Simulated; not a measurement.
# NaPt, PBEsol: a self-consistent calculation at fixed positions

Program: an electronic-structure code (development build), plane waves with its own PAW datasets. The cell is a known structure type with other elements put in, then strained and with its atoms displaced. It was generated, and needn't be a real material.

## Input

Lengths are in Å, energies in eV and positions fractional. Keys for the starting density, mixing and convergence are left out.

```yaml
crystal:
  lattice:
    - [-0.022122, 2.604511, 2.566959]
    - [2.606385, -0.067874, 2.612711]
    - [2.539772, 2.583651, -0.001261]
  atoms:
    - { symbol: Na, position: [0.065026, 0.963575, 0.974923] }
    - { symbol: Pt, position: [0.565202, 0.523164, 0.444443] }
kpoints:
  mp_grid: { grid: [6, 6, 6], shift: [0.0, 0.5, 0.0] }
magnetization:
  spin_polarized: false
scf:
  occupations: { method: fermi_dirac }
  lower_state_search: "off"
hamiltonian:
  pseudopotentials: { kind: paw }
  xc: pbesol
basis:
  ecutwfc: 420
```

## Result

- Free energy: -13857.5080 eV per cell, -6928.7540 eV per atom (its zero depends on the PAW datasets)
- Energy extrapolated to zero smearing: -13857.4918 eV per cell
- Valence electrons: 27
- k-points at the start of the run: 108
- Spin: not polarised

Electrons near each atom are the smooth valence density's integral over a sphere (radii in Å: Na 1.40, Pt 1.40). The spheres may overlap, only waves up to 11 Å⁻¹ are summed, and the values aren't ionic charges.

| Atom | Electrons |
|---|---|
| Na 1 | 8.91 |
| Pt 2 | 16.81 |

Long-wave Fourier components of the smooth valence density, as its integral over the cell times exp(-iG·r), in electrons:

| h k l | d, Å | Re | Im |
|---|---|---|---|
| 0 1 0 | 3.072 | -4.46 | 3.14 |
| 1 0 0 | 3.001 | -3.89 | 1.70 |
| 0 0 1 | 2.969 | -3.60 | -2.66 |
| 1 1 1 | 2.968 | -3.94 | 2.06 |
| 1 0 1 | 2.627 | 15.5 | -2.12 |
| 1 1 0 | 2.590 | 14.0 | -6.03 |
| 0 1 1 | 2.583 | 14.8 | 4.21 |
| 1 -1 0 | 1.873 | 9.56 | -4.48 |
| 0 1 -1 | 1.861 | 9.96 | -2.33 |
| 1 2 1 | 1.844 | 10.1 | -0.90 |
| 2 1 1 | 1.828 | 8.93 | -5.21 |
| 1 0 -1 | 1.814 | 8.02 | -6.31 |
| 1 1 2 | 1.811 | 10.1 | 1.42 |
| 1 -1 1 | 1.605 | -0.18 | -2.35 |

This state isn't known to be the ground state.
